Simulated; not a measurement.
# PbGeO3, r2SCAN: a self-consistent calculation at fixed positions

Program: an electronic-structure code (development build), plane waves with its own PAW datasets. The cell is a known structure type with other elements put in, at an estimated volume. It was generated, and needn't be a real material.

## Input

Lengths are in Å, energies in eV and positions fractional. Keys for the starting density, mixing and convergence are left out.

```yaml
crystal:
  lattice:
    - [3.937965, 0.0, 0.0]
    - [0.0, 3.937965, 0.0]
    - [0.0, 0.0, 4.151993]
  atoms:
    - { symbol: Pb, position: [0.0, 0.0, 0.0] }
    - { symbol: Ge, position: [0.5, 0.5, 0.5347] }
    - { symbol: O, position: [0.5, 0.5, 0.102] }
    - { symbol: O, position: [0.5, 0.0, 0.605] }
    - { symbol: O, position: [0.0, 0.5, 0.605] }
kpoints:
  mp_grid: { grid: [5, 5, 4], shift: [0.0, 0.0, 0.0] }
magnetization:
  spin_polarized: false
scf:
  occupations: { method: fermi_dirac }
  lower_state_search: "off"
hamiltonian:
  pseudopotentials: { kind: paw }
  xc: r2scan
basis:
  ecutwfc: 500
```

## Result

- Free energy: -17928.7685 eV per cell, -3585.7537 eV per atom (its zero depends on the PAW datasets)
- Energy extrapolated to zero smearing: -17928.7639 eV per cell
- Valence electrons: 46
- k-points at the start of the run: 18
- Spin: not polarised

Electrons near each atom are the smooth valence density's integral over a sphere (radii in Å: Pb 1.40, Ge 1.40, O 0.95). The spheres may overlap, only waves up to 11 Å⁻¹ are summed, and the values aren't ionic charges.

| Atom | Electrons |
|---|---|
| Pb 1 | 11.80 |
| Ge 2 | 13.60 |
| O 3 | 5.70 |
| O 4 | 5.70 |
| O 5 | 5.70 |

Long-wave Fourier components of the smooth valence density, as its integral over the cell times exp(-iG·r), in electrons:

| h k l | d, Å | Re | Im |
|---|---|---|---|
| 0 0 1 | 4.152 | -5.06 | 5.54 |
| 0 1 0 | 3.938 | -6.51 | 0.00 |
| 1 0 0 | 3.938 | -6.51 | 0.00 |
| 0 1 1 | 2.857 | 12.5 | 0.65 |
| 0 1 -1 | 2.857 | 12.5 | -0.65 |
| 1 0 1 | 2.857 | 12.5 | 0.65 |
| 1 0 -1 | 2.857 | 12.5 | -0.65 |
| 1 1 0 | 2.785 | 11.6 | 0.00 |
| 1 -1 0 | 2.785 | 11.6 | 0.00 |
| 1 1 1 | 2.313 | 6.17 | -4.94 |
| 1 1 -1 | 2.313 | 6.17 | 4.94 |
| 1 -1 1 | 2.313 | 6.17 | -4.94 |
| 1 -1 -1 | 2.313 | 6.17 | 4.94 |
| 0 0 2 | 2.076 | 13.9 | -12.4 |

This state isn't known to be the ground state.
